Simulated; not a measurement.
# S2CrNa, a composed functional: a self-consistent calculation at fixed positions

Program: an electronic-structure code (development build), plane waves with its own PAW datasets. The cell is a known structure type with other elements put in, at an estimated volume. It was generated, and needn't be a real material.

## Input

Lengths are in Å, energies in eV and positions fractional. Keys for the starting density, mixing and convergence are left out.

```yaml
crystal:
  lattice:
    - [1.85031, 3.204827, 0.0]
    - [-1.85031, 3.204827, 0.0]
    - [0.0, -2.136551, 6.25695]
  atoms:
    - { symbol: S, position: [0.258, 0.258, 0.774] }
    - { symbol: S, position: [0.742, 0.742, 0.226] }
    - { symbol: Cr, position: [0.0, 0.0, 0.0] }
    - { symbol: Na, position: [0.5, 0.5, 0.5] }
kpoints:
  mp_grid: { grid: [6, 6, 3], shift: [0.0, 0.0, 0.5] }
magnetization:
  spin_polarized: false
scf:
  occupations: { method: fermi_dirac }
  lower_state_search: "off"
hamiltonian:
  pseudopotentials: { kind: paw }
  xc: { exchange: { rpw86: 0.77, rpbe: 0.23 }, correlation: pbe }
basis:
  ecutwfc: 420
```

## Result

- Free energy: -6720.3551 eV per cell, -1680.0888 eV per atom (its zero depends on the PAW datasets)
- Energy extrapolated to zero smearing: -6720.2344 eV per cell
- Valence electrons: 35
- k-points at the start of the run: 34
- Spin: not polarised

Electrons near each atom are the smooth valence density's integral over a sphere (radii in Å: S 1.32, Cr 1.40, Na 1.40). The spheres may overlap, only waves up to 11 Å⁻¹ are summed, and the values aren't ionic charges.

| Atom | Electrons |
|---|---|
| S 1 | 5.32 |
| S 2 | 5.32 |
| Cr 3 | 12.99 |
| Na 4 | 8.38 |

Long-wave Fourier components of the smooth valence density, as its integral over the cell times exp(-iG·r), in electrons:

| h k l | d, Å | Re | Im |
|---|---|---|---|
| 0 0 1 | 6.257 | 5.84 | 0.00 |
| 1 0 0 | 3.159 | 2.55 | 0.00 |
| 0 1 0 | 3.159 | 2.55 | 0.00 |
| 1 1 -1 | 3.159 | 2.55 | 0.00 |
| 0 0 2 | 3.128 | 10.8 | 0.00 |
| 1 0 -1 | 3.033 | 10.7 | 0.00 |
| 0 1 -1 | 3.033 | 10.7 | 0.00 |
| 1 1 0 | 3.033 | 10.7 | 0.00 |
| 1 0 1 | 2.647 | 18.8 | 0.00 |
| 0 1 1 | 2.647 | 18.8 | 0.00 |
| 1 1 -2 | 2.647 | 18.8 | 0.00 |
| 0 1 -2 | 2.438 | 1.11 | 0.00 |
| 1 0 -2 | 2.438 | 1.11 | 0.00 |
| 1 1 1 | 2.438 | 1.11 | 0.00 |

This state isn't known to be the ground state.
